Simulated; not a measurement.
# La4B2Lu, a composed functional: a self-consistent calculation at fixed positions

Program: an electronic-structure code (development build), plane waves with its own PAW datasets. The cell is a stack of two films. It was generated, and needn't be a real material.

## Input

Lengths are in Å, energies in eV and positions fractional. Keys for the starting density, mixing and convergence are left out.

```yaml
crystal:
  lattice:
    - [3.432676, 0.015279, 0.005624]
    - [-1.699084, 3.763264, -0.033593]
    - [0.021765, -0.105483, 13.864843]
  atoms:
    - { symbol: La, position: [0.26305, 0.390148, 0.295853] }
    - { symbol: La, position: [0.247503, 0.390911, 0.693297] }
    - { symbol: La, position: [0.594302, 0.060529, 0.100577] }
    - { symbol: La, position: [0.575607, 0.050978, 0.498157] }
    - { symbol: B, position: [0.305763, 0.423463, 0.935811] }
    - { symbol: B, position: [0.762646, 0.297224, 0.873542] }
    - { symbol: Lu, position: [0.03791, 0.864961, 0.904713] }
kpoints:
  mp_grid: { grid: [6, 5, 2], shift: [0.5, 0.0, 0.0] }
magnetization:
  spin_polarized: false
scf:
  occupations: { method: gaussian, width: 0.2653 }
  lower_state_search: "off"
hamiltonian:
  pseudopotentials: { kind: paw }
  xc:
    exchange: { pbe: { weight: 1.0, kappa: 0.916, mu: 0.1953 } }
    correlation: pbesol
basis:
  ecutwfc: 420
```

## Result

- Free energy: -39978.7332 eV per cell, -5711.2476 eV per atom (its zero depends on the PAW datasets)
- Energy extrapolated to zero smearing: -39978.5819 eV per cell
- Valence electrons: 75
- k-points at the start of the run: 30
- Spin: not polarised

Electrons near each atom are the smooth valence density's integral over a sphere (radii in Å: La 1.40, B 1.15, Lu 1.40). The spheres may overlap, only waves up to 11 Å⁻¹ are summed, and the values aren't ionic charges.

| Atom | Electrons |
|---|---|
| La 1 | 8.34 |
| La 2 | 8.29 |
| La 3 | 8.32 |
| La 4 | 8.33 |
| B 5 | 2.90 |
| B 6 | 2.90 |
| Lu 7 | 23.51 |

Long-wave Fourier components of the smooth valence density, as its integral over the cell times exp(-iG·r), in electrons:

| h k l | d, Å | Re | Im |
|---|---|---|---|
| 0 0 1 | 13.864 | 16.3 | 10.5 |
| 0 0 2 | 6.932 | 7.58 | 16.7 |
| 0 0 3 | 4.621 | -3.29 | 18.4 |
| 0 1 0 | 3.770 | 12.5 | 0.97 |
| 0 1 -1 | 3.653 | 17.9 | 8.83 |
| 0 1 1 | 3.624 | 2.33 | 15.2 |
| 0 0 4 | 3.466 | -11.8 | 12.1 |
| 0 1 -2 | 3.334 | 27.6 | 1.25 |
| 0 1 2 | 3.290 | 2.28 | 13.3 |
| 1 0 0 | 3.135 | 9.18 | -8.20 |
| 1 -1 0 | 3.114 | 5.09 | -7.04 |
| 1 0 -1 | 3.060 | 11.5 | -12.9 |
| 1 0 1 | 3.055 | 17.6 | 10.7 |
| 1 -1 1 | 3.044 | 14.6 | -7.87 |

This state isn't known to be the ground state.
